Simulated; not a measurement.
# Al6Zr2, a composed functional: a self-consistent calculation at fixed positions

Program: an electronic-structure code (development build), plane waves with its own PAW datasets. The cell matches entry 1527746 of the Crystallography Open Database, at 1.009 times its volume per atom.

## Input

Lengths are in Å, energies in eV and positions fractional. Keys for the starting density, mixing and convergence are left out.

```yaml
crystal:
  lattice:
    - [0.0, 4.010533, 0.0]
    - [4.010533, 0.0, 0.0]
    - [2.005266, 2.005266, -8.667084]
  atoms:
    - { symbol: Al, position: [0.75, 0.25, 0.5] }
    - { symbol: Al, position: [0.25, 0.75, 0.5] }
    - { symbol: Zr, position: [0.1195, 0.1195, 0.761] }
    - { symbol: Zr, position: [0.8805, 0.8805, 0.239] }
    - { symbol: Al, position: [0.5, 0.0, 0.0] }
    - { symbol: Al, position: [0.0, 0.5, 0.0] }
    - { symbol: Al, position: [0.366, 0.366, 0.268] }
    - { symbol: Al, position: [0.634, 0.634, 0.732] }
kpoints:
  mp_grid: { grid: [3, 3, 1], shift: [0, 0, 0] }
magnetization:
  spin_polarized: false
scf:
  occupations: { method: fermi_dirac, width: 0.0991 }
hamiltonian:
  pseudopotentials: { kind: paw }
  xc: { exchange: pbe, correlation: pbe, exx: { coeff: 0.309 } }
basis:
  ecutwfc: 420
```

## Result

The hybrid ran on the mesh above. Its free energy and density were then corrected to a 5×5×2 mesh, by adding the change that a PBE run showed between the two meshes.

- Free energy: -11605.8576 eV per cell, -1450.7322 eV per atom (its zero depends on the PAW datasets)
- Valence electrons: 42
- k-points at the start of the run: 4
- Spin: not polarised

Electrons near each atom are the smooth valence density's integral over a sphere (radii in Å: Al 1.40, Zr 1.40). The spheres may overlap, only waves up to 11 Å⁻¹ are summed, and the values aren't ionic charges.

| Atom | Electrons |
|---|---|
| Al 1 | 2.17 |
| Al 2 | 2.17 |
| Zr 3 | 10.13 |
| Zr 4 | 10.13 |
| Al 5 | 2.20 |
| Al 6 | 2.20 |
| Al 7 | 2.21 |
| Al 8 | 2.21 |

Long-wave Fourier components of the smooth valence density, as its integral over the cell times exp(-iG·r), in electrons:

| h k l | d, Å | Re | Im |
|---|---|---|---|
| 0 0 1 | 8.667 | 0.94 | 0.00 |
| 0 0 2 | 4.333 | -13.6 | 0.00 |
| 0 1 0 | 3.907 | 9.72 | 0.00 |
| 0 1 1 | 3.907 | 9.74 | 0.00 |
| 1 0 0 | 3.907 | 9.72 | 0.00 |
| 1 0 1 | 3.907 | 9.74 | 0.00 |
| 0 1 2 | 3.295 | -7.05 | 0.00 |
| 0 1 -1 | 3.295 | -7.05 | 0.00 |
| 1 0 2 | 3.295 | -7.05 | 0.00 |
| 1 0 -1 | 3.295 | -7.05 | 0.00 |
| 0 0 3 | 2.889 | -2.01 | 0.00 |
| 1 1 1 | 2.836 | 10.2 | 0.00 |
| 1 -1 0 | 2.836 | 10.1 | 0.00 |
| 1 1 0 | 2.695 | 0.60 | 0.00 |

This state isn't known to be the ground state.
